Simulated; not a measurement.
# Sr6, a composed functional: a self-consistent calculation at fixed positions

Program: an electronic-structure code (development build), plane waves with its own PAW datasets. The cell matches entry 2106928 of the Crystallography Open Database, at 1.023 times its volume per atom.

## Input

Lengths are in Å, energies in eV and positions fractional. Keys for the starting density, mixing and convergence are left out.

```yaml
crystal:
  lattice:
    - [6.69615753, 0.0, 0.0]
    - [-3.34807877, 5.79903766, 0.0]
    - [0.0, 0.0, 5.26544076]
  atoms:
    - { symbol: Sr, position: [0.3333, 0.0, 0.0] }
    - { symbol: Sr, position: [0.0, 0.3333, 0.0] }
    - { symbol: Sr, position: [0.6667, 0.6667, 0.0] }
    - { symbol: Sr, position: [0.0, 0.3333, 0.5] }
    - { symbol: Sr, position: [0.3333, 0.0, 0.5] }
    - { symbol: Sr, position: [0.6667, 0.6667, 0.5] }
kpoints:
  mp_grid: { grid: [3, 3, 4], shift: [0.0, 0.0, 0.5] }
magnetization:
  spin_polarized: false
scf:
  occupations: { method: fermi_dirac }
  lower_state_search: "off"
hamiltonian:
  pseudopotentials: { kind: paw }
  xc: { exchange: { rpbe: 0.81, b88: 0.19 }, correlation: pbe }
basis:
  ecutwfc: 420
```

## Result

- Free energy: -21303.9980 eV per cell, -3550.6663 eV per atom (its zero depends on the PAW datasets)
- Energy extrapolated to zero smearing: -21303.9068 eV per cell
- Valence electrons: 60
- k-points at the start of the run: 6
- Spin: not polarised

Electrons near each atom are the smooth valence density's integral over a sphere (radii in Å: Sr 1.40). The spheres may overlap, only waves up to 11 Å⁻¹ are summed, and the values aren't ionic charges.

| Atom | Electrons |
|---|---|
| Sr 1 | 8.27 |
| Sr 2 | 8.27 |
| Sr 3 | 8.27 |
| Sr 4 | 8.27 |
| Sr 5 | 8.27 |
| Sr 6 | 8.27 |

Long-wave Fourier components of the smooth valence density, as its integral over the cell times exp(-iG·r), in electrons:

| h k l | d, Å | Re | Im |
|---|---|---|---|
| 1 1 0 | 3.348 | -15.5 | -26.8 |
| 1 -2 0 | 3.348 | -15.5 | -26.8 |
| 2 -1 0 | 3.348 | -15.5 | 26.8 |
| 0 0 2 | 2.633 | 22.2 | 0.00 |
| 1 1 2 | 2.070 | -7.57 | -13.1 |
| 1 1 -2 | 2.070 | -7.57 | -13.1 |
| 1 -2 2 | 2.070 | -7.57 | -13.1 |
| 1 -2 -2 | 2.070 | -7.57 | -13.1 |
| 2 -1 2 | 2.070 | -7.57 | 13.1 |
| 2 -1 -2 | 2.070 | -7.57 | 13.1 |

This state isn't known to be the ground state.
